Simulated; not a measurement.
# Sr2B4Ir4, PBE: a self-consistent calculation at fixed positions

Program: an electronic-structure code (development build), plane waves with its own PAW datasets. The cell is a slab in vacuum. It was generated, and needn't be a real material.

## Input

Lengths are in Å, energies in eV and positions fractional. Keys for the starting density, mixing and convergence are left out.

```yaml
crystal:
  lattice:
    - [6.115996, 0.0, 0.0]
    - [-1.471579, 5.433605, 0.0]
    - [0.0, 0.0, 13.882179]
  atoms:
    - { symbol: Sr, position: [0.75232, 0.428049, 0.306829] }
    - { symbol: Sr, position: [0.472275, 0.566861, 0.041081] }
    - { symbol: B, position: [0.769144, 0.909955, 0.201848] }
    - { symbol: B, position: [0.954079, 0.386304, 0.055148] }
    - { symbol: B, position: [0.31973, 0.026365, 0.15144] }
    - { symbol: B, position: [0.210393, 0.510918, 0.280192] }
    - { symbol: Ir, position: [0.708245, 0.084333, 0.079868] }
    - { symbol: Ir, position: [0.107828, 0.269877, 0.17494] }
    - { symbol: Ir, position: [0.470504, 0.856872, 0.26127] }
    - { symbol: Ir, position: [0.058612, 0.724022, 0.195429] }
kpoints:
  mp_grid: { grid: [3, 4, 1], shift: [0.5, 0.0, 0.0] }
magnetization:
  spin_polarized: false
scf:
  occupations: { method: fermi_dirac }
  lower_state_search: "off"
hamiltonian:
  pseudopotentials: { kind: paw }
  xc: pbe
basis:
  ecutwfc: 420
```

## Result

- Free energy: -55450.2600 eV per cell, -5545.0260 eV per atom (its zero depends on the PAW datasets)
- Energy extrapolated to zero smearing: -55450.1691 eV per cell
- Valence electrons: 100
- k-points at the start of the run: 7
- Spin: not polarised

Electrons near each atom are the smooth valence density's integral over a sphere (radii in Å: Sr 1.40, B 1.15, Ir 1.40). The spheres may overlap, only waves up to 11 Å⁻¹ are summed, and the values aren't ionic charges.

| Atom | Electrons |
|---|---|
| Sr 1 | 8.12 |
| Sr 2 | 8.02 |
| B 3 | 3.12 |
| B 4 | 2.81 |
| B 5 | 2.87 |
| B 6 | 3.07 |
| Ir 7 | 16.13 |
| Ir 8 | 16.30 |
| Ir 9 | 16.22 |
| Ir 10 | 16.25 |

Long-wave Fourier components of the smooth valence density, as its integral over the cell times exp(-iG·r), in electrons:

| h k l | d, Å | Re | Im |
|---|---|---|---|
| 0 0 1 | 13.882 | 37.1 | -75.2 |
| 0 0 2 | 6.941 | -30.3 | -36.1 |
| 1 0 0 | 5.903 | 1.69 | 1.90 |
| 0 1 0 | 5.434 | 4.11 | 3.17 |
| 1 0 1 | 5.433 | -1.92 | -2.13 |
| 1 0 -1 | 5.433 | 5.61 | 9.01 |
| 0 1 1 | 5.060 | 11.5 | -9.94 |
| 0 1 -1 | 5.060 | -1.52 | -2.29 |
| 1 -1 0 | 4.649 | -18.8 | 18.4 |
| 0 0 3 | 4.627 | -11.5 | 7.97 |
| 1 0 2 | 4.497 | -12.1 | 0.96 |
| 1 0 -2 | 4.497 | -6.19 | 25.0 |
| 1 -1 1 | 4.408 | 7.95 | 30.2 |
| 1 -1 -1 | 4.408 | -12.0 | -2.29 |

This state isn't known to be the ground state.
